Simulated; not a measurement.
# Ni4F2Ir2H2Ag2, a composed functional: a self-consistent calculation at fixed positions

Program: an electronic-structure code (development build), plane waves with its own PAW datasets. The cell is a stack of two films. It was generated, and needn't be a real material.

## Input

Lengths are in Å, energies in eV and positions fractional. Keys for the starting density, mixing and convergence are left out.

```yaml
crystal:
  lattice:
    - [4.217365, 0.006289, -0.009618]
    - [-0.005074, -3.414016, -0.004361]
    - [-0.025872, 0.014539, 11.334398]
  atoms:
    - { symbol: Ni, position: [0.287119, 0.982021, 0.258988] }
    - { symbol: Ni, position: [0.090425, 0.503162, 0.05266] }
    - { symbol: Ni, position: [0.599488, 0.987349, 0.048878] }
    - { symbol: Ni, position: [0.786146, 0.508086, 0.250238] }
    - { symbol: F, position: [0.943796, 0.986521, 0.153514] }
    - { symbol: F, position: [0.4411, 0.490647, 0.35431] }
    - { symbol: Ir, position: [0.341508, 0.428898, 0.477106] }
    - { symbol: Ir, position: [0.845016, 0.933901, 0.820585] }
    - { symbol: H, position: [0.844666, 0.41993, 0.913969] }
    - { symbol: H, position: [0.356551, 0.934908, 0.912519] }
    - { symbol: Ag, position: [0.342876, 0.430354, 0.740149] }
    - { symbol: Ag, position: [0.846656, 0.927774, 0.559078] }
kpoints:
  mp_grid: { grid: [4, 5, 2], shift: [0.5, 0.5, 0.5] }
magnetization:
  spin_polarized: false
scf:
  occupations: { method: cold, width: 0.1522 }
  lower_state_search: "off"
hamiltonian:
  pseudopotentials: { kind: paw }
  xc: { exchange: { slater: 0.89, rpbe: 0.11 }, correlation: pbe }
basis:
  ecutwfc: 420
```

## Result

- Free energy: -62682.7734 eV per cell, -5223.5645 eV per atom (its zero depends on the PAW datasets)
- Energy extrapolated to zero smearing: -62682.7820 eV per cell
- Valence electrons: 160
- k-points at the start of the run: 20
- Spin: not polarised

Electrons near each atom are the smooth valence density's integral over a sphere (radii in Å: Ni 1.38, F 0.96, Ir 1.40, H 0.66, Ag 1.40). The spheres may overlap, only waves up to 11 Å⁻¹ are summed, and the values aren't ionic charges.

| Atom | Electrons |
|---|---|
| Ni 1 | 17.68 |
| Ni 2 | 17.35 |
| Ni 3 | 17.60 |
| Ni 4 | 17.65 |
| F 5 | 6.74 |
| F 6 | 7.45 |
| Ir 7 | 17.60 |
| Ir 8 | 15.59 |
| H 9 | 0.55 |
| H 10 | 0.48 |
| Ag 11 | 17.94 |
| Ag 12 | 17.92 |

Long-wave Fourier components of the smooth valence density, as its integral over the cell times exp(-iG·r), in electrons:

| h k l | d, Å | Re | Im |
|---|---|---|---|
| 0 0 1 | 11.334 | 6.36 | -18.7 |
| 0 0 2 | 5.667 | -9.01 | -14.2 |
| 1 0 0 | 4.217 | 1.00 | 0.44 |
| 1 0 -1 | 3.958 | 11.8 | 6.47 |
| 1 0 1 | 3.947 | 6.37 | 9.42 |
| 0 0 3 | 3.778 | -6.90 | -6.01 |
| 0 1 0 | 3.414 | 0.07 | 3.79 |
| 1 0 -2 | 3.391 | -3.93 | 17.5 |
| 1 0 2 | 3.376 | 10.1 | -6.53 |
| 0 1 -1 | 3.271 | 7.09 | 0.18 |
| 0 1 1 | 3.267 | 10.8 | 5.70 |
| 0 1 -2 | 2.928 | 2.82 | 11.0 |
| 0 1 2 | 2.921 | 7.98 | -7.92 |
| 0 0 4 | 2.834 | 43.6 | -39.3 |

This state isn't known to be the ground state.
